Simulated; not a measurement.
# Zn2C2O6, r2SCAN: a self-consistent calculation at fixed positions

Program: an electronic-structure code (development build), plane waves with its own PAW datasets. The cell is a slab in vacuum. It was generated, and needn't be a real material.

## Input

Lengths are in Å, energies in eV and positions fractional. Keys for the starting density, mixing and convergence are left out.

```yaml
crystal:
  lattice:
    - [4.533775, 0.0, 0.0]
    - [-1.992057, -5.232632, 0.0]
    - [0.0, 0.0, 19.93059101]
  atoms:
    - { symbol: Zn, position: [0.868532, 0.079466, 0.47471564] }
    - { symbol: Zn, position: [0.154506, 0.684579, 0.57258012] }
    - { symbol: C, position: [0.198375, 0.777786, 0.42750376] }
    - { symbol: C, position: [0.519246, 0.383076, 0.52846528] }
    - { symbol: O, position: [0.481531, 0.779019, 0.42648008] }
    - { symbol: O, position: [0.087101, 0.818654, 0.4817233] }
    - { symbol: O, position: [0.63679, 0.924506, 0.56482345] }
    - { symbol: O, position: [0.227018, 0.39343, 0.52100553] }
    - { symbol: O, position: [0.59664, 0.319041, 0.47269797] }
    - { symbol: O, position: [0.651365, 0.44337, 0.57351992] }
kpoints:
  mp_grid: { grid: [4, 4, 1], shift: [0.5, 0.5, 0.0] }
magnetization:
  spin_polarized: false
scf:
  occupations: { method: fermi_dirac }
  lower_state_search: "off"
hamiltonian:
  pseudopotentials: { kind: paw }
  xc: r2scan
efield:
  axis: 3
  dipole_correction: true
basis:
  ecutwfc: 500
```

## Result

- Free energy: -10556.0963 eV per cell, -1055.6096 eV per atom (its zero depends on the PAW datasets)
- Energy extrapolated to zero smearing: -10556.0115 eV per cell
- Valence electrons: 68
- k-points at the start of the run: 8
- Spin: not polarised

Electrons near each atom are the smooth valence density's integral over a sphere (radii in Å: Zn 1.40, C 1.06, O 0.95). The spheres may overlap, only waves up to 11 Å⁻¹ are summed, and the values aren't ionic charges.

| Atom | Electrons |
|---|---|
| Zn 1 | 11.21 |
| Zn 2 | 11.10 |
| C 3 | 5.11 |
| C 4 | 6.97 |
| O 5 | 5.84 |
| O 6 | 6.00 |
| O 7 | 5.44 |
| O 8 | 5.92 |
| O 9 | 6.01 |
| O 10 | 6.34 |

Long-wave Fourier components of the smooth valence density, as its integral over the cell times exp(-iG·r), in electrons:

| h k l | d, Å | Re | Im |
|---|---|---|---|
| 0 0 1 | 19.931 | -63.6 | 3.77 |
| 0 0 2 | 9.965 | 51.6 | -6.38 |
| 0 0 3 | 6.644 | -35.0 | 7.00 |
| 0 1 0 | 5.233 | -0.47 | 7.89 |
| 0 1 1 | 5.061 | -0.60 | -11.1 |
| 0 1 -1 | 5.061 | 0.80 | -1.23 |
| 0 0 4 | 4.983 | 17.6 | -5.35 |
| 0 1 2 | 4.633 | 2.35 | 10.5 |
| 0 1 -2 | 4.633 | -0.50 | -7.44 |
| 1 0 0 | 4.237 | -0.87 | -0.18 |
| 1 0 1 | 4.144 | 0.78 | 0.29 |
| 1 0 -1 | 4.144 | -0.17 | -0.46 |
| 0 1 3 | 4.111 | -4.41 | -6.86 |
| 0 1 -3 | 4.111 | -0.15 | 16.1 |

This state isn't known to be the ground state.
